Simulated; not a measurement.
# P4Te6, a composed functional: a self-consistent calculation at fixed positions

Program: an electronic-structure code (development build), plane waves with its own PAW datasets. The cell is a known structure type with other elements put in, then strained and with its atoms displaced. It was generated, and needn't be a real material.

## Input

Lengths are in Å, energies in eV and positions fractional. Keys for the starting density, mixing and convergence are left out.

```yaml
crystal:
  lattice:
    - [-0.01732, 3.906695, 0.005305]
    - [6.982248, -1.984253, 0.029631]
    - [0.815968, -0.016793, -9.664159]
  atoms:
    - { symbol: P, position: [0.566803, 0.226209, 0.564424] }
    - { symbol: P, position: [0.364076, 0.786297, 0.4414] }
    - { symbol: P, position: [0.210409, 0.417314, 0.856891] }
    - { symbol: P, position: [0.771551, 0.589986, 0.150647] }
    - { symbol: Te, position: [0.996121, 0.080351, 0.716143] }
    - { symbol: Te, position: [0.963009, 0.929722, 0.294691] }
    - { symbol: Te, position: [0.862224, 0.574858, 0.648862] }
    - { symbol: Te, position: [0.167745, 0.425343, 0.33531] }
    - { symbol: Te, position: [0.392188, 0.752797, 0.96724] }
    - { symbol: Te, position: [0.628044, 0.281703, 0.053486] }
kpoints:
  mp_grid: { grid: [5, 3, 2], shift: [0.5, 0.0, 0.0] }
magnetization:
  spin_polarized: false
scf:
  occupations: { method: fermi_dirac }
  lower_state_search: "off"
hamiltonian:
  pseudopotentials: { kind: paw }
  xc: { exchange: r2scan, correlation: pbe }
total_charge: -1
basis:
  ecutwfc: 500
```

## Result

- Free energy: -44990.4517 eV per cell, -4499.0452 eV per atom (its zero depends on the PAW datasets)
- Energy extrapolated to zero smearing: -44990.3728 eV per cell
- Valence electrons: 117
- k-points at the start of the run: 16
- Spin: not polarised

Electrons near each atom are the smooth valence density's integral over a sphere (radii in Å: P 1.39, Te 1.40). The spheres may overlap, only waves up to 11 Å⁻¹ are summed, and the values aren't ionic charges.

| Atom | Electrons |
|---|---|
| P 1 | 4.33 |
| P 2 | 4.38 |
| P 3 | 4.30 |
| P 4 | 4.50 |
| Te 5 | 14.12 |
| Te 6 | 14.16 |
| Te 7 | 14.07 |
| Te 8 | 14.05 |
| Te 9 | 14.10 |
| Te 10 | 14.17 |

Long-wave Fourier components of the smooth valence density, as its integral over the cell times exp(-iG·r), in electrons:

| h k l | d, Å | Re | Im |
|---|---|---|---|
| 0 0 1 | 9.668 | 2.06 | -2.44 |
| 0 1 0 | 6.951 | -8.12 | -0.37 |
| 0 1 1 | 5.869 | 0.39 | 1.37 |
| 0 1 -1 | 5.442 | -0.25 | -1.28 |
| 0 0 2 | 4.834 | -7.53 | -2.35 |
| 0 1 2 | 4.125 | -17.7 | 7.29 |
| 0 1 -2 | 3.829 | -1.62 | -0.14 |
| 1 -1 0 | 3.769 | 2.11 | 2.21 |
| 1 0 0 | 3.752 | 15.2 | 1.85 |
| 1 -1 -1 | 3.541 | -14.6 | 2.83 |
| 1 0 1 | 3.521 | -28.8 | 2.64 |
| 1 -1 1 | 3.483 | -8.24 | -1.15 |
| 1 0 -1 | 3.476 | -16.9 | -1.49 |
| 0 2 0 | 3.476 | 2.36 | 3.87 |

This state isn't known to be the ground state.
